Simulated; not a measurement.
# Fe4Er2, PBEsol with spin-orbit coupling: a self-consistent calculation at fixed positions

Program: an electronic-structure code (development build), plane waves with its own PAW datasets. The cell is a known structure type with other elements put in, at an estimated volume. It was generated, and needn't be a real material.

## Input

Lengths are in Å, energies in eV and positions fractional. Keys for the starting density, mixing and convergence are left out.

```yaml
crystal:
  lattice:
    - [0.0, 3.568187, 3.568187]
    - [3.568187, 0.0, 3.568187]
    - [3.568187, 3.568187, 0.0]
  atoms:
    - { symbol: Fe, position: [0.625, 0.625, 0.625], spin: 4, spin_axis: [0.70711, 0.70711, 0.0] }
    - { symbol: Fe, position: [0.125, 0.625, 0.625], spin: 4, spin_axis: [0.70711, 0.70711, 0.0] }
    - { symbol: Fe, position: [0.625, 0.625, 0.125], spin: 4, spin_axis: [0.70711, 0.70711, 0.0] }
    - { symbol: Fe, position: [0.625, 0.125, 0.625], spin: 4, spin_axis: [0.70711, 0.70711, 0.0] }
    - { symbol: Er, position: [0.0, 0.0, 0.0], spin: 3, spin_axis: [0.70711, 0.70711, 0.0] }
    - { symbol: Er, position: [0.25, 0.25, 0.25], spin: 3, spin_axis: [0.70711, 0.70711, 0.0] }
kpoints:
  mp_grid: { grid: [5, 5, 5], shift: [0.0, 0.0, 0.0] }
magnetization:
  noncollinear: true
  spin_orbit: true
scf:
  occupations: { method: fermi_dirac }
hamiltonian:
  pseudopotentials: { kind: paw_fr }
  xc: pbesol
basis:
  ecutwfc: 420
```

## Result

- Free energy: -41771.3011 eV per cell, -6961.8835 eV per atom (its zero depends on the PAW datasets)
- Energy extrapolated to zero smearing: -41771.0783 eV per cell
- Valence electrons: 108
- k-points at the start of the run: 125 (the crystal's symmetry wasn't imposed)
- Spin: spinor wavefunctions
- Total spin moment of the cell: about (7.9, 7.9, 0.0) μB

Electrons near each atom are the smooth valence density's integral over a sphere (radii in Å: Fe 1.40, Er 1.40). The spheres may overlap, only waves up to 11 Å⁻¹ are summed, and the values aren't ionic charges. The spin moments are the program's own, under a smooth weight round each atom that overlaps its neighbours', so an atom can show some of a neighbour's spin and they needn't add up to the total.

| Atom | Electrons | Spin moment (x, y, z), μB |
|---|---|---|
| Fe 1 | 15.87 | 1.22, 1.22, -0.02 |
| Fe 2 | 15.87 | 1.22, 1.22, 0.00 |
| Fe 3 | 15.87 | 1.22, 1.22, 0.02 |
| Fe 4 | 15.87 | 1.22, 1.22, 0.00 |
| Er 5 | 20.18 | 1.48, 1.60, 0.00 |
| Er 6 | 20.18 | 1.60, 1.48, 0.00 |

Long-wave Fourier components of the smooth valence density, as its integral over the cell times exp(-iG·r), in electrons:

| h k l | d, Å | Re | Im |
|---|---|---|---|
| 0 0 1 | 4.120 | -1.56 | 1.56 |
| 0 1 0 | 4.120 | -1.56 | 1.56 |
| 1 0 0 | 4.120 | -1.56 | 1.56 |
| 1 1 1 | 4.120 | -1.56 | -1.56 |
| 0 1 -1 | 2.523 | 25.4 | 0.00 |
| 1 0 -1 | 2.523 | 25.4 | 0.00 |
| 1 1 2 | 2.523 | 25.4 | 0.00 |
| 1 2 1 | 2.523 | 25.4 | 0.00 |
| 1 -1 0 | 2.523 | 25.4 | 0.00 |
| 2 1 1 | 2.523 | 25.4 | 0.00 |
| 0 1 2 | 2.152 | 23.6 | 23.6 |
| 0 2 1 | 2.152 | 23.6 | 23.6 |
| 1 0 2 | 2.152 | 23.6 | 23.6 |
| 1 1 -1 | 2.152 | 23.6 | -23.6 |

This state isn't known to be the ground state. An open f shell has many self-consistent states, and a run often ends in a higher one.
